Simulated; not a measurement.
# Se4As4Nd4, a composed functional: a self-consistent calculation at fixed positions

Program: an electronic-structure code (development build), plane waves with its own PAW datasets. The cell matches entry 7222850 of the Crystallography Open Database, at 0.988 times its volume per atom.

## Input

Lengths are in Å, energies in eV and positions fractional. Keys for the starting density, mixing and convergence are left out.

```yaml
crystal:
  lattice:
    - [4.019147, 0.0, 0.0]
    - [0.0, 4.019645, 0.0]
    - [0.0, 0.0, 17.572192]
  atoms:
    - { symbol: Se, position: [0.248, 0.7465, 0.18591] }
    - { symbol: Se, position: [0.252, 0.7535, 0.68591] }
    - { symbol: Se, position: [0.752, 0.2535, 0.81409] }
    - { symbol: Se, position: [0.748, 0.2465, 0.31409] }
    - { symbol: As, position: [0.2362, 0.2638, 0.99997] }
    - { symbol: As, position: [0.2638, 0.2362, 0.49997] }
    - { symbol: As, position: [0.7638, 0.7362, 3.0e-05] }
    - { symbol: As, position: [0.7362, 0.7638, 0.50003] }
    - { symbol: Nd, position: [0.2454, 0.7444, 0.35971] }
    - { symbol: Nd, position: [0.2546, 0.7556, 0.85971] }
    - { symbol: Nd, position: [0.7546, 0.2556, 0.64029] }
    - { symbol: Nd, position: [0.7454, 0.2444, 0.14029] }
kpoints:
  mp_grid: { grid: [5, 5, 1], shift: [0.0, 0.0, 0.5] }
magnetization:
  spin_polarized: false
scf:
  occupations: { method: fermi_dirac }
  lower_state_search: standard
hamiltonian:
  pseudopotentials: { kind: paw }
  xc: { exchange: r2scan, correlation: pbe }
basis:
  ecutwfc: 500
```

## Result

- Free energy: -70752.5408 eV per cell, -5896.0451 eV per atom (its zero depends on the PAW datasets)
- Energy extrapolated to zero smearing: -70751.8385 eV per cell
- Valence electrons: 180
- k-points at the start of the run: 13
- Spin: not polarised

Electrons near each atom are the smooth valence density's integral over a sphere (radii in Å: Se 1.40, As 1.40, Nd 1.40). The spheres may overlap, only waves up to 11 Å⁻¹ are summed, and the values aren't ionic charges.

| Atom | Electrons |
|---|---|
| Se 1 | 15.19 |
| Se 2 | 15.19 |
| Se 3 | 15.19 |
| Se 4 | 15.19 |
| As 5 | 13.97 |
| As 6 | 13.97 |
| As 7 | 13.97 |
| As 8 | 13.97 |
| Nd 9 | 11.45 |
| Nd 10 | 11.45 |
| Nd 11 | 11.45 |
| Nd 12 | 11.45 |

Long-wave Fourier components of the smooth valence density, as its integral over the cell times exp(-iG·r), in electrons:

| h k l | d, Å | Re | Im |
|---|---|---|---|
| 0 0 2 | 8.786 | 5.02 | 0.00 |
| 0 0 4 | 4.393 | 11.8 | 0.00 |
| 0 1 1 | 3.918 | -3.71 | 0.00 |
| 0 1 -1 | 3.918 | -3.71 | 0.00 |
| 1 0 1 | 3.918 | 3.66 | 0.00 |
| 1 0 -1 | 3.918 | 3.66 | 0.00 |
| 0 1 2 | 3.655 | 3.85 | 0.00 |
| 0 1 -2 | 3.655 | -3.85 | 0.00 |
| 1 0 2 | 3.655 | -3.82 | 0.00 |
| 1 0 -2 | 3.655 | 3.82 | 0.00 |
| 0 1 3 | 3.314 | -3.65 | 0.00 |
| 0 1 -3 | 3.314 | -3.65 | 0.00 |
| 1 0 3 | 3.314 | 3.90 | 0.00 |
| 1 0 -3 | 3.314 | 3.90 | 0.00 |

This state isn't known to be the ground state.
